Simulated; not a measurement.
# ErP, a composed functional: a self-consistent calculation at fixed positions

Program: an electronic-structure code (development build), plane waves with its own PAW datasets. The cell is a known structure type with other elements put in, then strained and with its atoms displaced. It was generated, and needn't be a real material.

## Input

Lengths are in Å, energies in eV and positions fractional. Keys for the starting density, mixing and convergence are left out.

```yaml
crystal:
  lattice:
    - [-0.060297, 2.689951, 2.79567]
    - [2.860166, -0.190686, 2.92606]
    - [2.746124, 2.706299, -0.076644]
  atoms:
    - { symbol: Er, position: [0.99867, 0.050143, 0.983827] }
    - { symbol: P, position: [0.497868, 0.486819, 0.499175] }
kpoints:
  mp_grid: { grid: [6, 5, 6], shift: [0.0, 0.5, 0.0] }
magnetization:
  spin_polarized: false
scf:
  occupations: { method: fermi_dirac, width: 0.025 }
  lower_state_search: standard
hamiltonian:
  pseudopotentials: { kind: paw }
  xc: { exchange: r2scan, correlation: pbesol }
basis:
  ecutwfc: 500
```

## Result

- Free energy: -12872.5129 eV per cell, -6436.2564 eV per atom (its zero depends on the PAW datasets)
- Energy extrapolated to zero smearing: -12872.4838 eV per cell
- Valence electrons: 27
- k-points at the start of the run: 92
- Spin: not polarised

Electrons near each atom are the smooth valence density's integral over a sphere (radii in Å: Er 1.40, P 1.39). The spheres may overlap, only waves up to 11 Å⁻¹ are summed, and the values aren't ionic charges.

| Atom | Electrons |
|---|---|
| Er 1 | 19.93 |
| P 2 | 4.66 |

Long-wave Fourier components of the smooth valence density, as its integral over the cell times exp(-iG·r), in electrons:

| h k l | d, Å | Re | Im |
|---|---|---|---|
| 0 1 0 | 3.448 | 12.5 | -5.10 |
| 0 0 1 | 3.267 | 12.9 | 1.55 |
| 1 0 0 | 3.246 | 13.0 | 0.11 |
| 1 1 1 | 3.151 | 12.6 | -3.28 |
| 1 1 0 | 2.893 | 15.2 | -4.08 |
| 0 1 1 | 2.829 | 15.2 | -2.78 |
| 1 0 1 | 2.784 | 15.2 | 1.52 |
| 0 1 -1 | 2.082 | 10.1 | -4.28 |
| 1 -1 0 | 2.048 | 10.2 | 3.30 |
| 1 2 1 | 2.038 | 9.36 | -5.12 |
| 1 0 -1 | 2.007 | 10.5 | -0.96 |
| 2 1 1 | 1.938 | 9.84 | -1.90 |
| 1 1 2 | 1.927 | 9.88 | -0.99 |
| 1 2 0 | 1.790 | 7.30 | -5.22 |

This state isn't known to be the ground state.
